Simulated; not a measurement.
# Co2Ga10Li2, PBE: a self-consistent calculation at fixed positions

Program: an electronic-structure code (development build), plane waves with its own PAW datasets. The cell is a slab in vacuum. It was generated, and needn't be a real material.

## Input

Lengths are in Å, energies in eV and positions fractional. Keys for the starting density, mixing and convergence are left out.

```yaml
crystal:
  lattice:
    - [6.568177, 0.0, 0.0]
    - [-0.02581, 3.92198, 0.0]
    - [0.0, 0.0, 18.909629]
  atoms:
    - { symbol: Co, position: [0.499094, 0.060381, 0.18453] }
    - { symbol: Co, position: [0.442652, 0.004114, 0.386067] }
    - { symbol: Ga, position: [0.037624, 0.515141, 0.058293] }
    - { symbol: Ga, position: [0.944589, 0.441856, 0.279132] }
    - { symbol: Li, position: [0.997889, 0.960361, 0.15733] }
    - { symbol: Li, position: [0.046316, 0.040647, 0.346715] }
    - { symbol: Ga, position: [0.308467, 0.988178, 0.043141] }
    - { symbol: Ga, position: [0.360075, 0.004763, 0.271153] }
    - { symbol: Ga, position: [0.33571, 0.55341, 0.141678] }
    - { symbol: Ga, position: [0.329114, 0.438192, 0.379209] }
    - { symbol: Ga, position: [0.674045, 0.996892, 0.042677] }
    - { symbol: Ga, position: [0.692233, 0.923751, 0.284426] }
    - { symbol: Ga, position: [0.709093, 0.553912, 0.154737] }
    - { symbol: Ga, position: [0.699242, 0.443806, 0.354094] }
kpoints:
  mp_grid: { grid: [3, 5, 1], shift: [0.0, 0.5, 0.0] }
magnetization:
  spin_polarized: false
scf:
  occupations: { method: fermi_dirac }
  lower_state_search: "off"
hamiltonian:
  pseudopotentials: { kind: paw }
  xc: pbe
basis:
  ecutwfc: 420
```

## Result

- Free energy: -48484.8620 eV per cell, -3463.2044 eV per atom (its zero depends on the PAW datasets)
- Energy extrapolated to zero smearing: -48484.7713 eV per cell
- Valence electrons: 170
- k-points at the start of the run: 8
- Spin: not polarised

Electrons near each atom are the smooth valence density's integral over a sphere (radii in Å: Co 1.39, Ga 1.40, Li 1.40). The spheres may overlap, only waves up to 11 Å⁻¹ are summed, and the values aren't ionic charges.

| Atom | Electrons |
|---|---|
| Co 1 | 17.51 |
| Co 2 | 17.39 |
| Ga 3 | 11.95 |
| Ga 4 | 12.39 |
| Li 5 | 2.78 |
| Li 6 | 3.16 |
| Ga 7 | 12.02 |
| Ga 8 | 13.10 |
| Ga 9 | 12.28 |
| Ga 10 | 12.95 |
| Ga 11 | 11.81 |
| Ga 12 | 12.70 |
| Ga 13 | 12.15 |
| Ga 14 | 12.55 |

Long-wave Fourier components of the smooth valence density, as its integral over the cell times exp(-iG·r), in electrons:

| h k l | d, Å | Re | Im |
|---|---|---|---|
| 0 0 1 | 18.910 | 22.1 | -120 |
| 0 0 2 | 9.455 | -25.0 | -3.18 |
| 1 0 0 | 6.568 | -42.9 | -1.63 |
| 0 0 3 | 6.303 | 29.6 | -27.6 |
| 1 0 1 | 6.204 | 10.4 | 33.4 |
| 1 0 -1 | 6.204 | 3.43 | -32.6 |
| 1 0 2 | 5.394 | 11.2 | -18.9 |
| 1 0 -2 | 5.394 | 9.92 | -7.15 |
| 0 0 4 | 4.727 | -21.1 | -24.8 |
| 1 0 3 | 4.548 | -9.55 | 11.7 |
| 1 0 -3 | 4.548 | 22.4 | -9.05 |
| 0 1 0 | 3.922 | 13.0 | -3.70 |
| 0 1 1 | 3.840 | 0.55 | 2.82 |
| 0 1 -1 | 3.840 | 8.22 | 15.9 |

This state isn't known to be the ground state.
